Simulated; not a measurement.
# Mg15O16, PBE: a self-consistent calculation at fixed positions

Program: an electronic-structure code (development build), plane waves with its own PAW datasets. The cell is a crystal's, with a point defect. It was generated, and needn't be a real material. It carries a charge of -1 e.

## Input

Lengths are in Å, energies in eV and positions fractional. Keys for the starting density, mixing and convergence are left out.

```yaml
crystal:
  lattice:
    - [-4.22537742, 4.22537742, 4.22537742]
    - [4.22537742, -4.22537742, 4.22537742]
    - [4.22537742, 4.22537742, -4.22537742]
  atoms:
    - { symbol: Mg, position: [0.0, 0.25, 0.75] }
    - { symbol: Mg, position: [0.0, 0.5, 0.5] }
    - { symbol: Mg, position: [0.0, 0.75, 0.25] }
    - { symbol: Mg, position: [0.25, 0.0, 0.75] }
    - { symbol: Mg, position: [0.25, 0.25, 0.5] }
    - { symbol: Mg, position: [0.25, 0.5, 0.25] }
    - { symbol: Mg, position: [0.25, 0.75, 0.0] }
    - { symbol: Mg, position: [0.5, 0.0, 0.5] }
    - { symbol: Mg, position: [0.5, 0.25, 0.25] }
    - { symbol: Mg, position: [0.5, 0.5, 0.0] }
    - { symbol: Mg, position: [0.5, 0.75, 0.75] }
    - { symbol: Mg, position: [0.75, 0.0, 0.25] }
    - { symbol: Mg, position: [0.75, 0.25, 0.0] }
    - { symbol: Mg, position: [0.75, 0.5, 0.75] }
    - { symbol: Mg, position: [0.75, 0.75, 0.5] }
    - { symbol: O, position: [0.5, 0.5, 0.5] }
    - { symbol: O, position: [0.5, 0.75, 0.25] }
    - { symbol: O, position: [0.5, 0.0, 0.0] }
    - { symbol: O, position: [0.5, 0.25, 0.75] }
    - { symbol: O, position: [0.75, 0.5, 0.25] }
    - { symbol: O, position: [0.733944509, 0.733944509, 0.0], spin: 0.1667 }
    - { symbol: O, position: [0.733944509, 0.0, 0.733944509], spin: 0.1667 }
    - { symbol: O, position: [0.75, 0.25, 0.5] }
    - { symbol: O, position: [0.0, 0.5, 0.0] }
    - { symbol: O, position: [0.0, 0.733944509, 0.733944509], spin: 0.1667 }
    - { symbol: O, position: [0.0, 0.0, 0.5] }
    - { symbol: O, position: [0.0, 0.266055491, 0.266055491], spin: 0.1667 }
    - { symbol: O, position: [0.25, 0.5, 0.75] }
    - { symbol: O, position: [0.25, 0.75, 0.5] }
    - { symbol: O, position: [0.266055491, 0.0, 0.266055491], spin: 0.1667 }
    - { symbol: O, position: [0.266055491, 0.266055491, 0.0], spin: 0.1667 }
kpoints:
  mp_grid: { grid: [3, 3, 3], shift: [0.5, 0.5, 0.5] }
magnetization:
  spin_polarized: true
scf:
  occupations: { method: gaussian, width: 0.0368 }
hamiltonian:
  pseudopotentials: { kind: paw }
  xc: pbe
basis:
  ecutwfc: 420
total_charge: -1
```

## Result

- Free energy: -37966.5680 eV per cell, -1224.7280 eV per atom (its zero depends on the PAW datasets)
- Energy extrapolated to zero smearing: -37966.5582 eV per cell
- Valence electrons: 247
- k-points at the start of the run: 4
- Spin: collinear

Electrons near each atom are the smooth valence density's integral over a sphere (radii in Å: Mg 1.40, O 0.95). The spheres may overlap, only waves up to 11 Å⁻¹ are summed, and the values aren't ionic charges. The spin moments are the program's own, from other spheres that don't overlap.

| Atom | Electrons | Spin moment, μB |
|---|---|---|
| Mg 1 | 9.68 | 0.00 |
| Mg 2 | 10.01 | 0.00 |
| Mg 3 | 9.68 | 0.00 |
| Mg 4 | 9.68 | 0.00 |
| Mg 5 | 9.68 | 0.00 |
| Mg 6 | 9.68 | 0.00 |
| Mg 7 | 9.68 | 0.00 |
| Mg 8 | 10.01 | 0.00 |
| Mg 9 | 9.68 | 0.00 |
| Mg 10 | 10.01 | 0.00 |
| Mg 11 | 9.68 | 0.00 |
| Mg 12 | 9.68 | 0.00 |
| Mg 13 | 9.68 | 0.00 |
| Mg 14 | 9.68 | 0.00 |
| Mg 15 | 9.68 | 0.00 |
| O 16 | 5.79 | 0.02 |
| O 17 | 5.79 | 0.04 |
| O 18 | 5.79 | 0.02 |
| O 19 | 5.79 | 0.04 |
| O 20 | 5.79 | 0.04 |
| O 21 | 5.75 | 0.10 |
| O 22 | 5.75 | 0.10 |
| O 23 | 5.79 | 0.04 |
| O 24 | 5.79 | 0.02 |
| O 25 | 5.75 | 0.10 |
| O 26 | 5.79 | 0.02 |
| O 27 | 5.75 | 0.10 |
| O 28 | 5.79 | 0.04 |
| O 29 | 5.79 | 0.04 |
| O 30 | 5.75 | 0.10 |
| O 31 | 5.75 | 0.10 |

Long-wave Fourier components of the smooth valence density, as the integral over the cell of the density times exp(-iG·r), in electrons:

| h k l | d, Å | Re | Im |
|---|---|---|---|
| 0 0 1 | 5.976 | -11.1 | 0.00 |
| 0 1 0 | 5.976 | -11.1 | 0.00 |
| 0 1 -1 | 5.976 | -11.1 | 0.00 |
| 1 0 0 | 5.976 | -11.1 | 0.00 |
| 1 0 -1 | 5.976 | -11.1 | 0.00 |
| 1 -1 0 | 5.976 | -11.1 | 0.00 |
| 1 1 -1 | 4.225 | -7.67 | 0.00 |
| 1 -1 1 | 4.225 | -7.67 | 0.00 |
| 1 -1 -1 | 4.225 | -7.67 | 0.00 |
| 0 1 1 | 3.450 | -9.32 | 0.00 |
| 0 1 -2 | 3.450 | -9.32 | 0.00 |
| 1 0 1 | 3.450 | -9.32 | 0.00 |
| 1 0 -2 | 3.450 | -9.32 | 0.00 |
| 1 -2 0 | 3.450 | -9.32 | 0.00 |

This state isn't known to be the ground state.
